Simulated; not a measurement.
# NdRh, PBE: a self-consistent calculation at fixed positions

Program: an electronic-structure code (development build), plane waves with its own PAW datasets. The cell is a known structure type with other elements put in, then strained and with its atoms displaced. It was generated, and needn't be a real material.

## Input

Lengths are in Å, energies in eV and positions fractional. Keys for the starting density, mixing and convergence are left out.

```yaml
crystal:
  lattice:
    - [3.529098, 0.015362, -0.00659]
    - [0.015362, 3.583031, 0.002571]
    - [-0.00659, 0.002571, 3.561484]
  atoms:
    - { symbol: Nd, position: [0.53725, 0.459207, 0.52567] }
    - { symbol: Rh, position: [0.016945, 0.977023, 0.922945] }
kpoints:
  mp_grid: { grid: [5, 5, 5], shift: [0.5, 0.5, 0.0] }
magnetization:
  spin_polarized: false
scf:
  occupations: { method: fermi_dirac }
  lower_state_search: "off"
hamiltonian:
  pseudopotentials: { kind: paw }
  xc: pbe
basis:
  ecutwfc: 420
```

## Result

- Free energy: -13733.5437 eV per cell, -6866.7719 eV per atom (its zero depends on the PAW datasets)
- Energy extrapolated to zero smearing: -13733.2757 eV per cell
- Valence electrons: 31
- k-points at the start of the run: 63
- Spin: not polarised

Electrons near each atom are the smooth valence density's integral over a sphere (radii in Å: Nd 1.40, Rh 1.40). The spheres may overlap, only waves up to 11 Å⁻¹ are summed, and the values aren't ionic charges.

| Atom | Electrons |
|---|---|
| Nd 1 | 11.63 |
| Rh 2 | 16.18 |

Long-wave Fourier components of the smooth valence density, as the integral over the cell of the density times exp(-iG·r), in electrons:

| h k l | d, Å | Re | Im |
|---|---|---|---|
| 0 1 0 | 3.583 | 4.42 | -0.27 |
| 0 0 1 | 3.562 | 2.95 | 7.02 |
| 1 0 0 | 3.529 | 4.43 | 0.55 |
| 0 1 1 | 2.528 | 12.4 | 5.82 |
| 1 1 0 | 2.525 | 14.1 | 0.46 |
| 0 1 -1 | 2.524 | 13.2 | -0.98 |
| 1 0 -1 | 2.511 | 12.5 | -5.39 |
| 1 -1 0 | 2.503 | 13.1 | -4.57 |
| 1 0 1 | 2.502 | 12.9 | 1.40 |
| 1 1 -1 | 2.062 | 2.87 | -3.62 |
| 1 1 1 | 2.058 | 2.60 | 3.92 |
| 1 -1 -1 | 2.052 | 1.89 | -3.52 |
| 1 -1 1 | 2.045 | 3.97 | 3.63 |
| 0 2 0 | 1.792 | 7.23 | 2.66 |

This state isn't known to be the ground state. Spin polarisation was switched off, and a magnetic state may lie much lower.
